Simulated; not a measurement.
# Ir2FeO6Ag3, PBE: a self-consistent calculation at fixed positions

Program: an electronic-structure code (development build), plane waves with its own PAW datasets. The cell is disordered. It was generated, and needn't be a real material.

## Input

Lengths are in Å, energies in eV and positions fractional. Keys for the starting density, mixing and convergence are left out.

```yaml
crystal:
  lattice:
    - [4.589646, -0.177892, -0.389014]
    - [0.913699, 6.122824, 0.27979]
    - [0.222095, 0.396361, 5.799301]
  atoms:
    - { symbol: Ir, position: [0.066548, 0.094667, 0.78388] }
    - { symbol: Ir, position: [0.022777, 0.574815, 0.020326] }
    - { symbol: Fe, position: [0.038666, 0.839031, 0.428351] }
    - { symbol: O, position: [0.520761, 0.491157, 0.990015] }
    - { symbol: O, position: [0.146073, 0.467796, 0.411535] }
    - { symbol: O, position: [0.131638, 0.137076, 0.172777] }
    - { symbol: O, position: [0.415391, 0.388988, 0.653515] }
    - { symbol: O, position: [0.335001, 0.103636, 0.456431] }
    - { symbol: O, position: [0.792855, 0.433664, 0.716812] }
    - { symbol: Ag, position: [0.525366, 0.819029, 0.172239] }
    - { symbol: Ag, position: [0.562004, 0.791279, 0.690466] }
    - { symbol: Ag, position: [0.724509, 0.297867, 0.341901] }
kpoints:
  mp_grid: { grid: [4, 3, 3], shift: [0.0, 0.5, 0.0] }
magnetization:
  spin_polarized: false
scf:
  occupations: { method: fermi_dirac }
  lower_state_search: "off"
hamiltonian:
  pseudopotentials: { kind: paw }
  xc: pbe
basis:
  ecutwfc: 420
```

## Result

- Free energy: -54501.0548 eV per cell, -4541.7546 eV per atom (its zero depends on the PAW datasets)
- Energy extrapolated to zero smearing: -54500.7801 eV per cell
- Valence electrons: 143
- k-points at the start of the run: 19
- Spin: not polarised

Electrons near each atom are the smooth valence density's integral over a sphere (radii in Å: Ir 1.40, Fe 1.40, O 0.95, Ag 1.40). The spheres may overlap, only waves up to 11 Å⁻¹ are summed, and the values aren't ionic charges.

| Atom | Electrons |
|---|---|
| Ir 1 | 15.42 |
| Ir 2 | 15.45 |
| Fe 3 | 15.22 |
| O 4 | 5.41 |
| O 5 | 5.37 |
| O 6 | 5.39 |
| O 7 | 5.29 |
| O 8 | 5.39 |
| O 9 | 5.39 |
| Ag 10 | 17.98 |
| Ag 11 | 18.02 |
| Ag 12 | 17.94 |

Long-wave Fourier components of the smooth valence density, as its integral over the cell times exp(-iG·r), in electrons:

| h k l | d, Å | Re | Im |
|---|---|---|---|
| 0 1 0 | 6.115 | 0.99 | 11.6 |
| 0 0 1 | 5.765 | -9.08 | -6.23 |
| 1 0 0 | 4.575 | 1.59 | 4.04 |
| 0 1 1 | 4.481 | -12.8 | 8.63 |
| 0 1 -1 | 3.957 | -9.67 | 6.06 |
| 1 1 0 | 3.877 | 1.64 | -24.2 |
| 1 0 -1 | 3.697 | -2.20 | -1.44 |
| 1 -1 0 | 3.482 | -0.63 | 2.06 |
| 1 0 1 | 3.481 | 3.46 | -2.50 |
| 1 1 1 | 3.257 | -2.91 | -11.8 |
| 1 1 -1 | 3.179 | -21.8 | -4.81 |
| 1 -1 -1 | 3.149 | 6.83 | -9.59 |
| 0 2 0 | 3.058 | -12.7 | 17.5 |
| 0 0 2 | 2.883 | -11.4 | 0.25 |

This state isn't known to be the ground state.
